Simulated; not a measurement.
# DySi2, PBE: a self-consistent calculation at fixed positions

Program: an electronic-structure code (development build), plane waves with its own PAW datasets. The cell is a known structure type with other elements put in, then strained and with its atoms displaced. It was generated, and needn't be a real material.

## Input

Lengths are in Å, energies in eV and positions fractional. Keys for the starting density, mixing and convergence are left out.

```yaml
crystal:
  lattice:
    - [1.803983, 3.264654, -0.028641]
    - [-1.78678, 3.254722, -0.007053]
    - [-0.025212, -0.024067, 4.264723]
  atoms:
    - { symbol: Dy, position: [0.01632, 0.979109, 0.004822] }
    - { symbol: Si, position: [0.330657, 0.332256, 0.501184] }
    - { symbol: Si, position: [0.662139, 0.657429, 0.507206] }
kpoints:
  mp_grid: { grid: [6, 6, 4], shift: [0.5, 0.0, 0.0] }
magnetization:
  spin_polarized: false
scf:
  occupations: { method: fermi_dirac }
  lower_state_search: "off"
hamiltonian:
  pseudopotentials: { kind: paw }
  xc: pbe
basis:
  ecutwfc: 420
```

## Result

- Free energy: -11874.4202 eV per cell, -3958.1401 eV per atom (its zero depends on the PAW datasets)
- Energy extrapolated to zero smearing: -11874.0869 eV per cell
- Valence electrons: 28
- k-points at the start of the run: 72
- Spin: not polarised

Electrons near each atom are the smooth valence density's integral over a sphere (radii in Å: Dy 1.40, Si 1.40). The spheres may overlap, only waves up to 11 Å⁻¹ are summed, and the values aren't ionic charges.

| Atom | Electrons |
|---|---|
| Dy 1 | 18.08 |
| Si 2 | 4.19 |
| Si 3 | 4.19 |

Long-wave Fourier components of the smooth valence density, as the integral over the cell of the density times exp(-iG·r), in electrons:

| h k l | d, Å | Re | Im |
|---|---|---|---|
| 0 0 1 | 4.264 | 11.2 | -0.36 |
| 1 1 0 | 3.260 | 12.1 | 0.31 |
| 1 0 0 | 3.152 | 11.7 | -1.38 |
| 0 1 0 | 3.138 | 11.6 | 1.68 |
| 1 1 -1 | 2.604 | 12.0 | 0.72 |
| 1 1 1 | 2.576 | 11.9 | 0.00 |
| 1 0 -1 | 2.554 | 11.8 | -0.77 |
| 0 1 1 | 2.534 | 11.6 | 1.12 |
| 0 1 -1 | 2.521 | 11.5 | 1.81 |
| 1 0 1 | 2.516 | 11.5 | -1.46 |
| 0 0 2 | 2.132 | 9.62 | -0.58 |
| 2 1 0 | 1.863 | 7.68 | -0.60 |
| 1 2 0 | 1.855 | 7.54 | 1.23 |
| 1 -1 0 | 1.795 | 6.98 | -1.73 |

This state isn't known to be the ground state. Spin polarisation was switched off, and a magnetic state may lie much lower.
